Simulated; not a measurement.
# NbCl2O2H4, LDA: a self-consistent calculation at fixed positions

Program: an electronic-structure code (development build), plane waves with its own PAW datasets. The cell is a known structure type with other elements put in, at an estimated volume. It was generated, and needn't be a real material.

## Input

Lengths are in Å, energies in eV and positions fractional. Keys for the starting density, mixing and convergence are left out.

```yaml
crystal:
  lattice:
    - [3.753246, 4.33215659, 0.0]
    - [3.753246, -4.33215659, 0.0]
    - [0.55040248, 0.0, -3.64798329]
  atoms:
    - { symbol: Nb, position: [0.0, 0.0, 0.0], spin: 1.0 }
    - { symbol: Cl, position: [0.23723, 0.23723, 0.4412] }
    - { symbol: Cl, position: [0.76277, 0.76277, 0.5588] }
    - { symbol: O, position: [0.2342, 0.7658, 0.0] }
    - { symbol: O, position: [0.7658, 0.2342, 0.0] }
    - { symbol: H, position: [0.40955, 0.80195, 0.977] }
    - { symbol: H, position: [0.19805, 0.59045, 0.023] }
    - { symbol: H, position: [0.59045, 0.19805, 0.023] }
    - { symbol: H, position: [0.80195, 0.40955, 0.977] }
kpoints:
  mp_grid: { grid: [3, 3, 5], shift: [0.5, 0.5, 0.5] }
magnetization:
  spin_polarized: true
scf:
  occupations: { method: fermi_dirac, width: 0.0237 }
hamiltonian:
  pseudopotentials: { kind: paw }
  xc: lda
basis:
  ecutwfc: 420
```

## Result

- Free energy: -7706.0205 eV per cell, -856.2245 eV per atom (its zero depends on the PAW datasets)
- Energy extrapolated to zero smearing: -7706.0170 eV per cell
- Valence electrons: 43
- k-points at the start of the run: 16
- Spin: collinear
- Total spin moment of the cell: about 1.9 μB

Electrons near each atom are the smooth valence density's integral over a sphere (radii in Å: Nb 1.40, Cl 1.28, O 0.95, H 0.66). The spheres may overlap, only waves up to 11 Å⁻¹ are summed, and the values aren't ionic charges. The spin moments are the program's own, from other spheres that don't overlap.

| Atom | Electrons | Spin moment, μB |
|---|---|---|
| Nb 1 | 11.60 | 0.76 |
| Cl 2 | 6.25 | 0.03 |
| Cl 3 | 6.25 | 0.03 |
| O 4 | 6.01 | 0.01 |
| O 5 | 6.01 | 0.01 |
| H 6 | 0.97 | 0.01 |
| H 7 | 0.97 | 0.01 |
| H 8 | 0.97 | 0.01 |
| H 9 | 0.97 | 0.01 |

Long-wave Fourier components of the smooth valence density, as its integral over the cell times exp(-iG·r), in electrons:

| h k l | d, Å | Re | Im |
|---|---|---|---|
| 1 0 0 | 5.637 | 11.8 | 0.00 |
| 0 1 0 | 5.637 | 11.8 | 0.00 |
| 1 -1 0 | 4.332 | 6.99 | 0.00 |
| 1 1 0 | 3.711 | 10.0 | 0.00 |
| 0 0 1 | 3.648 | 12.0 | 0.00 |
| 1 0 1 | 3.234 | 4.38 | 0.00 |
| 0 1 1 | 3.234 | 4.38 | 0.00 |
| 0 1 -1 | 2.916 | 9.02 | 0.00 |
| 1 0 -1 | 2.916 | 9.02 | 0.00 |
| 1 1 1 | 2.820 | 21.1 | 0.00 |
| 2 0 0 | 2.818 | -8.83 | 0.00 |
| 0 2 0 | 2.818 | -8.83 | 0.00 |
| 1 -1 1 | 2.790 | -9.12 | 0.00 |
| 1 -1 -1 | 2.790 | -9.12 | 0.00 |

This state isn't known to be the ground state.
